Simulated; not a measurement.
# RbCd4P3, a composed functional: a self-consistent calculation at fixed positions

Program: an electronic-structure code (development build), plane waves with its own PAW datasets. The cell is a known structure type with other elements put in, at an estimated volume, with no exact symmetry. It was generated, and needn't be a real material.

## Input

Lengths are in Å, energies in eV and positions fractional. Keys for the starting density, mixing and convergence are left out.

```yaml
crystal:
  lattice:
    - [4.37252317, -0.00209702, 0.00857059]
    - [-0.00209702, 4.35696218, -0.00083821]
    - [0.02125884, -0.00208015, 10.80289137]
  atoms:
    - { symbol: Rb, position: [0.998076, 0.948097, 0.513887] }
    - { symbol: Cd, position: [0.050846, 0.603082, 0.152027] }
    - { symbol: Cd, position: [0.511147, 0.001939, 0.159186] }
    - { symbol: Cd, position: [0.9962, 0.456088, 0.845794] }
    - { symbol: Cd, position: [0.517195, 0.966929, 0.843833] }
    - { symbol: P, position: [0.432804, 0.506513, 0.325486] }
    - { symbol: P, position: [0.505226, 0.540623, 0.71987] }
    - { symbol: P, position: [0.027972, 0.037498, 0.00307] }
kpoints:
  mp_grid: { grid: [4, 4, 2], shift: [0.0, 0.5, 0.5] }
magnetization:
  spin_polarized: false
scf:
  occupations: { method: fermi_dirac, width: 0.0916 }
  lower_state_search: "off"
hamiltonian:
  pseudopotentials: { kind: paw }
  xc: { exchange: { slater: 0.26, pbe: 0.74 }, correlation: lda }
basis:
  ecutwfc: 420
```

## Result

- Free energy: -38588.8425 eV per cell, -4823.6053 eV per atom (its zero depends on the PAW datasets)
- Energy extrapolated to zero smearing: -38588.8386 eV per cell
- Valence electrons: 104
- k-points at the start of the run: 16
- Spin: not polarised

Electrons near each atom are the smooth valence density's integral over a sphere (radii in Å: Rb 1.40, Cd 1.40, P 1.39). The spheres may overlap, only waves up to 11 Å⁻¹ are summed, and the values aren't ionic charges.

| Atom | Electrons |
|---|---|
| Rb 1 | 7.45 |
| Cd 2 | 18.85 |
| Cd 3 | 18.76 |
| Cd 4 | 18.86 |
| Cd 5 | 18.92 |
| P 6 | 4.27 |
| P 7 | 4.60 |
| P 8 | 4.61 |

Long-wave Fourier components of the smooth valence density, as its integral over the cell times exp(-iG·r), in electrons:

| h k l | d, Å | Re | Im |
|---|---|---|---|
| 0 0 1 | 10.803 | 36.5 | 0.96 |
| 0 0 2 | 5.401 | -21.3 | 0.51 |
| 1 0 0 | 4.372 | 2.17 | -3.53 |
| 0 1 0 | 4.357 | 5.89 | 10.7 |
| 1 0 1 | 4.059 | -6.57 | -0.28 |
| 1 0 -1 | 4.048 | 5.53 | -2.04 |
| 0 1 -1 | 4.041 | -6.91 | 4.55 |
| 0 1 1 | 4.040 | 8.36 | -0.43 |
| 0 0 3 | 3.601 | -56.9 | -0.31 |
| 1 0 2 | 3.405 | 7.88 | -0.86 |
| 1 0 -2 | 3.392 | 16.5 | 1.84 |
| 0 1 -2 | 3.392 | -1.77 | 1.92 |
| 0 1 2 | 3.391 | 17.0 | -6.28 |
| 1 -1 0 | 3.088 | -43.3 | 4.14 |

This state isn't known to be the ground state.
